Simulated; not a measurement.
# GeS3SrLi2, PBE with spin-orbit coupling: a self-consistent calculation at fixed positions

Program: an electronic-structure code (development build), plane waves with its own PAW datasets. The cell is a crystal's, with a point defect. It was generated, and needn't be a real material.

## Input

Lengths are in Å, energies in eV and positions fractional. Keys for the starting density, mixing and convergence are left out.

```yaml
crystal:
  lattice:
    - [-3.176017, 3.307795, 3.93918]
    - [3.175721, -3.217214, 3.862479]
    - [3.281077, 3.322275, -3.862729]
  atoms:
    - { symbol: Ge, position: [0.515307, 0.52696, 0.037367] }
    - { symbol: S, position: [0.131025, 0.50706, 0.993655] }
    - { symbol: S, position: [0.491801, 0.491689, 0.61185] }
    - { symbol: S, position: [0.496584, 0.116924, 0.958058] }
    - { symbol: Sr, position: [0.006512, 0.995218, 0.021826] }
    - { symbol: Li, position: [0.739981, 0.202907, 0.474012] }
    - { symbol: Li, position: [0.246958, 0.760127, 0.496382] }
kpoints:
  mp_grid: { grid: [4, 4, 4], shift: [0.0, 0.0, 0.0] }
magnetization:
  noncollinear: true
  spin_orbit: true
scf:
  occupations: { method: gaussian, width: 0.1411 }
hamiltonian:
  pseudopotentials: { kind: paw_fr }
  xc: pbe
total_charge: 2
basis:
  ecutwfc: 420
```

## Result

- Free energy: -10971.2424 eV per cell, -1567.3203 eV per atom (its zero depends on the PAW datasets)
- Energy extrapolated to zero smearing: -10971.2277 eV per cell
- Valence electrons: 46
- k-points at the start of the run: 36
- Spin: spinor wavefunctions, with every site's spin moment under 0.01 μB

Electrons near each atom are the smooth valence density's integral over a sphere (radii in Å: Ge 1.40, S 1.32, Sr 1.40, Li 1.40). The spheres may overlap, only waves up to 11 Å⁻¹ are summed, and the values aren't ionic charges.

| Atom | Electrons |
|---|---|
| Ge 1 | 12.82 |
| S 2 | 5.23 |
| S 3 | 5.09 |
| S 4 | 5.21 |
| Sr 5 | 7.89 |
| Li 6 | 2.41 |
| Li 7 | 2.68 |

Long-wave Fourier components of the smooth valence density, as its integral over the cell times exp(-iG·r), in electrons:

| h k l | d, Å | Re | Im |
|---|---|---|---|
| 1 0 0 | 5.109 | -10.9 | -2.99 |
| 0 1 -1 | 4.993 | -3.90 | 0.06 |
| 1 0 -1 | 4.974 | -2.88 | -0.14 |
| 0 1 0 | 4.971 | -9.51 | -0.85 |
| 0 0 1 | 4.699 | 18.9 | 0.21 |
| 1 -1 0 | 4.551 | 11.7 | 0.73 |
| 1 1 -1 | 3.900 | 5.64 | 3.64 |
| 1 -1 1 | 3.313 | 12.6 | -1.08 |
| 1 -1 -1 | 3.227 | 11.3 | 1.50 |
| 1 1 0 | 3.025 | 16.3 | 1.99 |
| 2 0 -1 | 2.986 | 18.2 | -4.42 |
| 1 1 -2 | 2.978 | 15.3 | 10.1 |
| 0 2 -1 | 2.938 | 17.6 | -4.29 |
| 1 0 1 | 2.809 | -2.87 | -1.36 |

This state isn't known to be the ground state.
